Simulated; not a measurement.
# SnLiPd2, a composed functional +U: a self-consistent calculation at fixed positions

Program: an electronic-structure code (development build), plane waves with its own PAW datasets. The cell is strained, with displaced atoms. It was generated, and needn't be a real material.

## Input

Lengths are in Å, energies in eV and positions fractional. Keys for the starting density, mixing and convergence are left out.

```yaml
crystal:
  lattice:
    - [-0.072544, 2.944186, 3.122251]
    - [3.093799, -0.012551, 3.062258]
    - [3.104632, 2.895026, -0.023384]
  atoms:
    - { symbol: Sn, position: [0.982359, 0.028151, 0.948742] }
    - { symbol: Li, position: [0.517839, 0.489388, 0.496951] }
    - { symbol: Pd, position: [0.231185, 0.238131, 0.258342] }
    - { symbol: Pd, position: [0.757155, 0.740266, 0.795319] }
kpoints:
  mp_grid: { grid: [5, 5, 5], shift: [0.5, 0.0, 0.0] }
magnetization:
  spin_polarized: false
scf:
  occupations: { method: fermi_dirac, width: 0.0389 }
  lower_state_search: "off"
hamiltonian:
  pseudopotentials: { kind: paw }
  xc: { exchange: r2scan, correlation: pbesol }
  hubbard:
    projectors: all-electron-ortho-atomic
    sites: [{ species: Pd, l: d, u_eff: 3.14 }]
basis:
  ecutwfc: 500
```

## Result

- Free energy: -20241.5246 eV per cell, -5060.3812 eV per atom (its zero depends on the PAW datasets)
- Energy extrapolated to zero smearing: -20241.5219 eV per cell
- Valence electrons: 53
- k-points at the start of the run: 63
- Spin: not polarised

Electrons near each atom are the smooth valence density's integral over a sphere (radii in Å: Sn 1.40, Li 1.40, Pd 1.40). The spheres may overlap, only waves up to 11 Å⁻¹ are summed, and the values aren't ionic charges.

| Atom | Electrons |
|---|---|
| Sn 1 | 12.68 |
| Li 2 | 3.19 |
| Pd 3 | 17.64 |
| Pd 4 | 17.70 |

Eigenvalues of the Hubbard occupation matrices (for one spin):

- Pd 3 4d: 0.95 0.95 0.96 0.97 0.97
- Pd 4 4d: 0.94 0.95 0.96 0.97 0.97

Long-wave Fourier components of the smooth valence density, as its integral over the cell times exp(-iG·r), in electrons:

| h k l | d, Å | Re | Im |
|---|---|---|---|
| 1 0 0 | 3.592 | 9.39 | 1.35 |
| 0 0 1 | 3.513 | 9.67 | 2.36 |
| 0 1 0 | 3.502 | 7.17 | -1.74 |
| 1 1 1 | 3.483 | 1.48 | 2.71 |
| 0 1 1 | 3.134 | -13.7 | 3.85 |
| 1 1 0 | 3.103 | -13.6 | -3.16 |
| 1 0 1 | 2.925 | -13.3 | 6.19 |
| 1 0 -1 | 2.235 | 24.4 | 2.07 |
| 1 2 1 | 2.176 | 23.8 | 0.57 |
| 1 -1 0 | 2.160 | 23.6 | 0.85 |
| 2 1 1 | 2.141 | 22.6 | 1.39 |
| 1 1 2 | 2.117 | 21.2 | -0.48 |
| 0 1 -1 | 2.116 | 22.1 | 1.14 |
| 1 -1 -1 | 1.903 | 4.03 | 0.19 |

This state isn't known to be the ground state.
